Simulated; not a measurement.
# C6N2Br2, r2SCAN: a self-consistent calculation at fixed positions

Program: an electronic-structure code (development build), plane waves with its own PAW datasets. The cell is a slab in vacuum. It was generated, and needn't be a real material. It carries a charge of +2 e.

## Input

Lengths are in Å, energies in eV and positions fractional. Keys for the starting density, mixing and convergence are left out.

```yaml
crystal:
  lattice:
    - [6.121524, 0.0, 0.0]
    - [-0.001894, 6.136411, 0.0]
    - [0.0, 0.0, 17.707971]
  atoms:
    - { symbol: C, position: [0.242765, 0.701889, 0.106411] }
    - { symbol: C, position: [0.742306, 0.239631, 0.084894] }
    - { symbol: C, position: [0.243845, 0.859738, 0.068856] }
    - { symbol: C, position: [0.743354, 0.079882, 0.129412] }
    - { symbol: C, position: [0.245368, 0.023732, 0.021026] }
    - { symbol: C, position: [0.737262, 0.908495, 0.182712] }
    - { symbol: "N", position: [0.24338, 0.105901, 0.2589] }
    - { symbol: "N", position: [0.746091, 0.755661, 0.220184] }
    - { symbol: Br, position: [0.240298, 0.484197, 0.175447] }
    - { symbol: Br, position: [0.759847, 0.463578, 0.031123] }
kpoints:
  mp_grid: { grid: [3, 3, 1], shift: [0.0, 0.0, 0.0] }
magnetization:
  spin_polarized: false
scf:
  occupations: { method: fermi_dirac }
  lower_state_search: "off"
hamiltonian:
  pseudopotentials: { kind: paw }
  xc: r2scan
total_charge: 2
basis:
  ecutwfc: 500
```

## Result

- Free energy: -7829.7884 eV per cell, -782.9788 eV per atom (its zero depends on the PAW datasets)
- Energy extrapolated to zero smearing: -7829.5126 eV per cell
- Valence electrons: 46
- k-points at the start of the run: 5
- Spin: not polarised

Electrons near each atom are the smooth valence density's integral over a sphere (radii in Å: C 1.06, N 1.02, Br 1.40). The spheres may overlap, only waves up to 11 Å⁻¹ are summed, and the values aren't ionic charges.

| Atom | Electrons |
|---|---|
| C 1 | 4.35 |
| C 2 | 4.41 |
| C 3 | 4.95 |
| C 4 | 4.45 |
| C 5 | 3.58 |
| C 6 | 4.94 |
| N 7 | 3.85 |
| N 8 | 5.17 |
| Br 9 | 6.06 |
| Br 10 | 6.29 |

Long-wave Fourier components of the smooth valence density, as the integral over the cell of the density times exp(-iG·r), in electrons:

| h k l | d, Å | Re | Im |
|---|---|---|---|
| 0 0 1 | 17.708 | 27.5 | -29.2 |
| 0 0 2 | 8.854 | -1.14 | -25.4 |
| 0 1 0 | 6.136 | 3.27 | 2.21 |
| 1 0 0 | 6.122 | 0.52 | 0.39 |
| 0 0 3 | 5.903 | -6.19 | -6.54 |
| 0 1 1 | 5.798 | 3.16 | -2.67 |
| 0 1 -1 | 5.798 | -2.75 | 3.62 |
| 1 0 1 | 5.786 | 0.40 | 1.20 |
| 1 0 -1 | 5.786 | 0.43 | 1.51 |
| 0 1 2 | 5.043 | 0.19 | -3.61 |
| 0 1 -2 | 5.043 | -5.09 | -2.87 |
| 1 0 2 | 5.035 | 2.32 | 0.49 |
| 1 0 -2 | 5.035 | -1.66 | 0.72 |
| 0 0 4 | 4.427 | 2.57 | -2.05 |

This state isn't known to be the ground state.
